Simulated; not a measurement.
# NaBr6YCs2, PBE: a self-consistent calculation at fixed positions

Program: an electronic-structure code (development build), plane waves with its own PAW datasets. The cell is strained, with displaced atoms. It was generated, and needn't be a real material.

## Input

Lengths are in Å, energies in eV and positions fractional. Keys for the starting density, mixing and convergence are left out.

```yaml
crystal:
  lattice:
    - [-0.163937, 5.612955, 5.398347]
    - [5.590309, -0.230174, 5.464584]
    - [5.6344, 5.723284, -0.274266]
  atoms:
    - { symbol: Na, position: [0.543689, 0.443199, 0.524546] }
    - { symbol: Br, position: [0.692658, 0.212638, 0.321422] }
    - { symbol: Br, position: [0.29677, 0.744096, 0.215281] }
    - { symbol: Br, position: [0.229776, 0.723766, 0.773222] }
    - { symbol: Br, position: [0.723535, 0.245373, 0.752273] }
    - { symbol: Br, position: [0.221813, 0.244039, 0.766805] }
    - { symbol: Br, position: [0.736147, 0.712167, 0.253826] }
    - { symbol: "Y", position: [0.972391, 0.970778, 0.031511] }
    - { symbol: Cs, position: [0.280193, 0.215292, 0.297191] }
    - { symbol: Cs, position: [0.79217, 0.74258, 0.698431] }
kpoints:
  mp_grid: { grid: [3, 3, 3], shift: [0.5, 0.5, 0.0] }
magnetization:
  spin_polarized: false
scf:
  occupations: { method: fermi_dirac }
  lower_state_search: "off"
hamiltonian:
  pseudopotentials: { kind: paw }
  xc: pbe
basis:
  ecutwfc: 420
```

## Result

- Free energy: -33392.8207 eV per cell, -3339.2821 eV per atom (its zero depends on the PAW datasets)
- Energy extrapolated to zero smearing: -33392.8207 eV per cell
- Valence electrons: 80
- k-points at the start of the run: 14
- Spin: not polarised

Electrons near each atom are the smooth valence density's integral over a sphere (radii in Å: Na 1.40, Br 1.40, Y 1.40, Cs 1.40). The spheres may overlap, only waves up to 11 Å⁻¹ are summed, and the values aren't ionic charges.

| Atom | Electrons |
|---|---|
| Na 1 | 8.55 |
| Br 2 | 6.14 |
| Br 3 | 6.07 |
| Br 4 | 6.09 |
| Br 5 | 6.13 |
| Br 6 | 6.09 |
| Br 7 | 6.13 |
| Y 8 | 8.64 |
| Cs 9 | 6.68 |
| Cs 10 | 6.68 |

Long-wave Fourier components of the smooth valence density, as its integral over the cell times exp(-iG·r), in electrons:

| h k l | d, Å | Re | Im |
|---|---|---|---|
| 0 0 1 | 6.725 | -3.41 | 0.16 |
| 0 1 0 | 6.649 | 1.44 | -1.19 |
| 1 0 0 | 6.550 | -2.14 | 3.43 |
| 1 1 1 | 6.300 | 0.65 | 1.40 |
| 1 0 1 | 5.774 | 14.9 | -1.22 |
| 0 1 1 | 5.690 | 14.9 | 3.10 |
| 1 1 0 | 5.558 | 13.3 | 6.12 |
| 0 1 -1 | 4.131 | 11.7 | 10.3 |
| 1 -1 0 | 4.099 | 12.9 | -7.48 |
| 1 0 -1 | 4.054 | 14.5 | -8.08 |
| 1 1 2 | 4.008 | 13.4 | -1.47 |
| 1 2 1 | 3.903 | 14.7 | -0.02 |
| 2 1 1 | 3.889 | 13.3 | -2.72 |
| 1 -1 1 | 3.535 | -1.04 | 4.57 |

This state isn't known to be the ground state.
